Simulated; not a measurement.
# NaCd4As3, a composed functional: a self-consistent calculation at fixed positions

Program: an electronic-structure code (development build), plane waves with its own PAW datasets. The cell is strained, with displaced atoms. It was generated, and needn't be a real material.

## Input

Lengths are in Å, energies in eV and positions fractional. Keys for the starting density, mixing and convergence are left out.

```yaml
crystal:
  lattice:
    - [2.197901, 3.804572, 7.1e-05]
    - [-2.193972, 3.802304, -0.000621]
    - [0.000433, -2.536426, 11.063785]
  atoms:
    - { symbol: Na, position: [0.520791, 0.496782, 0.488325] }
    - { symbol: Cd, position: [0.149653, 0.039045, 0.304832] }
    - { symbol: Cd, position: [0.990675, 0.915442, 0.686625] }
    - { symbol: Cd, position: [0.37606, 0.221945, 0.893977] }
    - { symbol: Cd, position: [0.722088, 0.617008, 0.092815] }
    - { symbol: As, position: [0.139842, 0.334882, 0.6462] }
    - { symbol: As, position: [0.712691, 0.907226, 0.348646] }
    - { symbol: As, position: [0.010656, 0.940185, 0.979257] }
kpoints:
  mp_grid: { grid: [5, 5, 2], shift: [0.0, 0.0, 0.5] }
magnetization:
  spin_polarized: false
scf:
  occupations: { method: fermi_dirac }
  lower_state_search: "off"
hamiltonian:
  pseudopotentials: { kind: paw }
  xc: { exchange: rpw86, correlation: lda }
basis:
  ecutwfc: 420
```

## Result

- Free energy: -49706.6378 eV per cell, -6213.3297 eV per atom (its zero depends on the PAW datasets)
- Energy extrapolated to zero smearing: -49706.6215 eV per cell
- Valence electrons: 134
- k-points at the start of the run: 25
- Spin: not polarised

Electrons near each atom are the smooth valence density's integral over a sphere (radii in Å: Na 1.40, Cd 1.40, As 1.40). The spheres may overlap, only waves up to 11 Å⁻¹ are summed, and the values aren't ionic charges.

| Atom | Electrons |
|---|---|
| Na 1 | 8.40 |
| Cd 2 | 19.05 |
| Cd 3 | 19.03 |
| Cd 4 | 18.81 |
| Cd 5 | 18.70 |
| As 6 | 14.43 |
| As 7 | 14.47 |
| As 8 | 14.19 |

Long-wave Fourier components of the smooth valence density, as its integral over the cell times exp(-iG·r), in electrons:

| h k l | d, Å | Re | Im |
|---|---|---|---|
| 0 0 1 | 11.064 | 5.73 | 1.90 |
| 0 0 2 | 5.532 | -1.89 | 3.83 |
| 1 0 0 | 3.780 | 19.8 | -4.53 |
| 1 1 -1 | 3.779 | 18.6 | -3.38 |
| 0 1 0 | 3.777 | 26.7 | -0.37 |
| 1 0 -1 | 3.709 | -22.8 | -5.27 |
| 1 1 0 | 3.707 | -3.92 | -0.96 |
| 0 1 -1 | 3.706 | -18.4 | 6.15 |
| 0 0 3 | 3.688 | 43.3 | 4.89 |
| 1 0 1 | 3.459 | 14.3 | 14.8 |
| 1 1 -2 | 3.458 | 18.7 | 5.40 |
| 0 1 1 | 3.456 | 14.7 | -2.64 |
| 1 0 -2 | 3.301 | -29.9 | 30.1 |
| 1 1 1 | 3.300 | -32.2 | 0.14 |

This state isn't known to be the ground state.
